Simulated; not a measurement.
# V4O6, r2SCAN: a self-consistent calculation at fixed positions

Program: an electronic-structure code (development build), plane waves with its own PAW datasets. The cell is strained, with displaced atoms. It was generated, and needn't be a real material. It carries a charge of -1 e.

## Input

Lengths are in Å, energies in eV and positions fractional. Keys for the starting density, mixing and convergence are left out.

```yaml
crystal:
  lattice:
    - [5.54994174, 0.01157689, -0.00392402]
    - [3.28560927, 4.47272745, -0.00371436]
    - [3.27679237, 1.66325881, 4.16173689]
  atoms:
    - { symbol: V, position: [0.10600396, 0.09506297, 0.09897491], spin: 2.0 }
    - { symbol: V, position: [0.38662949, 0.40146772, 0.40819169], spin: 2.0 }
    - { symbol: V, position: [0.90801703, 0.89938185, 0.90163294], spin: 2.0 }
    - { symbol: V, position: [0.60883056, 0.57397698, 0.61579834], spin: 2.0 }
    - { symbol: O, position: [0.700347, 0.79541582, 0.247044] }
    - { symbol: O, position: [0.25484585, 0.69011662, 0.80759616] }
    - { symbol: O, position: [0.79888142, 0.25428973, 0.71215032] }
    - { symbol: O, position: [0.3043129, 0.22387319, 0.72981348] }
    - { symbol: O, position: [0.73997121, 0.29749997, 0.21338409] }
    - { symbol: O, position: [0.18375869, 0.75866478, 0.29039834] }
kpoints:
  mp_grid: { grid: [4, 4, 4], shift: [0.5, 0.5, 0.5] }
magnetization:
  spin_polarized: true
scf:
  occupations: { method: fermi_dirac }
hamiltonian:
  pseudopotentials: { kind: paw }
  xc: r2scan
total_charge: -1
basis:
  ecutwfc: 500
```

## Result

- Free energy: -15043.2294 eV per cell, -1504.3229 eV per atom (its zero depends on the PAW datasets)
- Energy extrapolated to zero smearing: -15043.1463 eV per cell
- Valence electrons: 89
- k-points at the start of the run: 32
- Spin: collinear
- Total spin moment of the cell: about 0.1 μB

Electrons near each atom are the smooth valence density's integral over a sphere (radii in Å: V 1.40, O 0.95). The spheres may overlap, only waves up to 11 Å⁻¹ are summed, and the values aren't ionic charges. The spin moments are the program's own, from other spheres that don't overlap.

| Atom | Electrons | Spin moment, μB |
|---|---|---|
| V 1 | 17.05 | -0.45 |
| V 2 | 18.00 | -0.27 |
| V 3 | 17.46 | 0.39 |
| V 4 | 17.66 | 0.36 |
| O 5 | 6.37 | -0.04 |
| O 6 | 6.52 | -0.04 |
| O 7 | 6.85 | -0.03 |
| O 8 | 6.74 | 0.03 |
| O 9 | 6.41 | 0.04 |
| O 10 | 6.61 | 0.04 |

Long-wave Fourier components of the smooth valence density, as the integral over the cell of the density times exp(-iG·r), in electrons:

| h k l | d, Å | Re | Im |
|---|---|---|---|
| 1 1 1 | 4.735 | 1.36 | 0.29 |
| 0 0 1 | 4.165 | 0.35 | 0.89 |
| 1 0 0 | 4.150 | 0.77 | -0.66 |
| 0 1 0 | 4.150 | -1.72 | -1.27 |
| 1 1 0 | 3.716 | 21.5 | 1.80 |
| 0 1 1 | 3.702 | 22.5 | 0.02 |
| 1 0 1 | 3.701 | 19.4 | -0.89 |
| 1 1 2 | 2.751 | -33.2 | 2.40 |
| 2 1 1 | 2.749 | -32.5 | 0.20 |
| 1 2 1 | 2.749 | -32.0 | -0.98 |
| 1 0 -1 | 2.512 | 21.2 | 1.14 |
| 0 1 -1 | 2.512 | 20.4 | 4.50 |
| 1 -1 0 | 2.502 | 21.5 | -2.03 |
| 2 2 1 | 2.381 | 2.25 | 2.11 |

This state isn't known to be the ground state.
